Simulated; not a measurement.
# Hg2P2O8Li2S, PBE: a self-consistent calculation at fixed positions

Program: an electronic-structure code (development build), plane waves with its own PAW datasets. The cell is a crystal's, with a point defect. It was generated, and needn't be a real material.

## Input

Lengths are in Å, energies in eV and positions fractional. Keys for the starting density, mixing and convergence are left out.

```yaml
crystal:
  lattice:
    - [4.674775, -0.006109, -0.025955]
    - [-0.006109, 4.659601, 0.025956]
    - [-0.045481, 0.045483, 8.180923]
  atoms:
    - { symbol: Hg, position: [0.500389, 0.000831, 0.155695] }
    - { symbol: Hg, position: [0.988814, 0.507351, 0.837756] }
    - { symbol: P, position: [0.003681, 0.496972, 0.259801] }
    - { symbol: P, position: [0.497652, 0.008487, 0.737329] }
    - { symbol: O, position: [0.189636, 0.321437, 0.14086] }
    - { symbol: O, position: [0.308904, 0.819848, 0.857936] }
    - { symbol: O, position: [0.817333, 0.681462, 0.13059] }
    - { symbol: O, position: [0.683987, 0.188616, 0.858016] }
    - { symbol: O, position: [0.20489, 0.692143, 0.366564] }
    - { symbol: O, position: [0.691156, 0.802357, 0.627582] }
    - { symbol: O, position: [0.808506, 0.295548, 0.371343] }
    - { symbol: O, position: [0.307369, 0.189754, 0.628303] }
    - { symbol: Li, position: [0.497215, 0.492989, 0.502525] }
    - { symbol: Li, position: [0.993856, 0.004815, 0.506766] }
    - { symbol: S, position: [0.9674, 0.926744, 0.011162] }
kpoints:
  mp_grid: { grid: [4, 4, 3], shift: [0.0, 0.5, 0.5] }
magnetization:
  spin_polarized: true
scf:
  occupations: { method: fermi_dirac }
hamiltonian:
  pseudopotentials: { kind: paw }
  xc: pbe
total_charge: -2
basis:
  ecutwfc: 420
```

## Result

- Free energy: -34965.6492 eV per cell, -2331.0433 eV per atom (its zero depends on the PAW datasets)
- Energy extrapolated to zero smearing: -34965.6137 eV per cell
- Valence electrons: 112
- k-points at the start of the run: 24
- Spin: collinear, with every site's spin moment under 0.01 μB

Electrons near each atom are the smooth valence density's integral over a sphere (radii in Å: Hg 1.40, P 1.39, O 0.95, Li 1.40, S 1.32). The spheres may overlap, only waves up to 11 Å⁻¹ are summed, and the values aren't ionic charges.

| Atom | Electrons |
|---|---|
| Hg 1 | 18.92 |
| Hg 2 | 18.95 |
| P 3 | 9.10 |
| P 4 | 9.44 |
| O 5 | 5.94 |
| O 6 | 5.93 |
| O 7 | 6.07 |
| O 8 | 5.95 |
| O 9 | 5.88 |
| O 10 | 5.86 |
| O 11 | 5.86 |
| O 12 | 5.97 |
| Li 13 | 3.51 |
| Li 14 | 3.52 |
| S 15 | 6.24 |

Long-wave Fourier components of the smooth valence density, as its integral over the cell times exp(-iG·r), in electrons:

| h k l | d, Å | Re | Im |
|---|---|---|---|
| 0 0 1 | 8.180 | 18.5 | 0.34 |
| 1 0 0 | 4.675 | 3.71 | 1.56 |
| 0 1 0 | 4.659 | 3.92 | 2.00 |
| 0 0 2 | 4.090 | -14.5 | -1.54 |
| 1 0 -1 | 4.078 | 4.99 | -7.75 |
| 0 1 1 | 4.068 | 2.72 | -6.75 |
| 1 0 1 | 4.039 | 2.36 | 10.4 |
| 0 1 -1 | 4.029 | 4.04 | 11.6 |
| 1 -1 0 | 3.304 | -29.3 | -2.06 |
| 1 1 0 | 3.296 | -29.2 | 1.84 |
| 1 0 -2 | 3.095 | 2.59 | -21.5 |
| 0 1 2 | 3.091 | 3.04 | -21.7 |
| 1 -1 -1 | 3.081 | -17.6 | -2.28 |
| 1 0 2 | 3.061 | 1.23 | 23.5 |

This state isn't known to be the ground state.
